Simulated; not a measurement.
# Rh5B4Eu2, PBE: a self-consistent calculation at fixed positions

Program: an electronic-structure code (development build), plane waves with its own PAW datasets. The cell is strained, with displaced atoms. It was generated, and needn't be a real material.

## Input

Lengths are in Å, energies in eV and positions fractional. Keys for the starting density, mixing and convergence are left out.

```yaml
crystal:
  lattice:
    - [-5.645129, -0.037444, 0.074404]
    - [2.746447, -0.020087, 5.713823]
    - [2.85636, 5.037413, -0.071441]
  atoms:
    - { symbol: Rh, position: [0.476415, 0.002563, 0.005004] }
    - { symbol: B, position: [0.502579, 0.252587, 0.687405] }
    - { symbol: B, position: [0.785748, 0.262337, 0.315903] }
    - { symbol: B, position: [0.540899, 0.762083, 0.315371] }
    - { symbol: B, position: [0.206693, 0.754159, 0.647113] }
    - { symbol: Rh, position: [0.2585, 0.512148, 0.518425] }
    - { symbol: Rh, position: [0.784813, 0.513947, 0.488392] }
    - { symbol: Eu, position: [0.149409, 0.299511, 0.009925] }
    - { symbol: Eu, position: [0.907081, 0.729425, 0.03657] }
    - { symbol: Rh, position: [0.964927, 0.012629, 0.490916] }
    - { symbol: Rh, position: [0.493333, 0.018416, 0.496728] }
kpoints:
  mp_grid: { grid: [4, 3, 4], shift: [0.5, 0.0, 0.0] }
magnetization:
  spin_polarized: false
scf:
  occupations: { method: fermi_dirac }
  lower_state_search: "off"
hamiltonian:
  pseudopotentials: { kind: paw }
  xc: pbe
basis:
  ecutwfc: 420
```

## Result

- Free energy: -50163.9225 eV per cell, -4560.3566 eV per atom (its zero depends on the PAW datasets)
- Energy extrapolated to zero smearing: -50163.0497 eV per cell
- Valence electrons: 131
- k-points at the start of the run: 24
- Spin: not polarised

Electrons near each atom are the smooth valence density's integral over a sphere (radii in Å: Rh 1.40, B 1.15, Eu 1.40). The spheres may overlap, only waves up to 11 Å⁻¹ are summed, and the values aren't ionic charges.

| Atom | Electrons |
|---|---|
| Rh 1 | 16.53 |
| B 2 | 2.83 |
| B 3 | 3.08 |
| B 4 | 2.92 |
| B 5 | 3.07 |
| Rh 6 | 16.55 |
| Rh 7 | 16.67 |
| Eu 8 | 14.73 |
| Eu 9 | 14.77 |
| Rh 10 | 16.54 |
| Rh 11 | 16.61 |

Long-wave Fourier components of the smooth valence density, as its integral over the cell times exp(-iG·r), in electrons:

| h k l | d, Å | Re | Im |
|---|---|---|---|
| 0 1 0 | 5.749 | 8.71 | -0.13 |
| 0 0 1 | 5.018 | -20.2 | -5.12 |
| 1 0 -1 | 4.594 | -4.13 | -4.18 |
| 1 0 0 | 4.528 | 3.45 | -2.60 |
| 1 -1 -1 | 4.496 | 3.67 | -3.09 |
| 1 -1 0 | 4.475 | -6.73 | -1.71 |
| 0 1 -1 | 3.806 | 5.58 | 1.32 |
| 0 1 1 | 3.756 | 9.59 | -1.35 |
| 1 1 -1 | 3.074 | -21.9 | -2.79 |
| 1 1 0 | 3.041 | -25.9 | 5.64 |
| 1 -2 0 | 2.993 | -25.3 | -1.05 |
| 1 -2 -1 | 2.987 | -29.5 | -5.69 |
| 0 2 0 | 2.875 | 29.2 | -4.22 |
| 1 0 -2 | 2.824 | 9.67 | -1.00 |

This state isn't known to be the ground state.
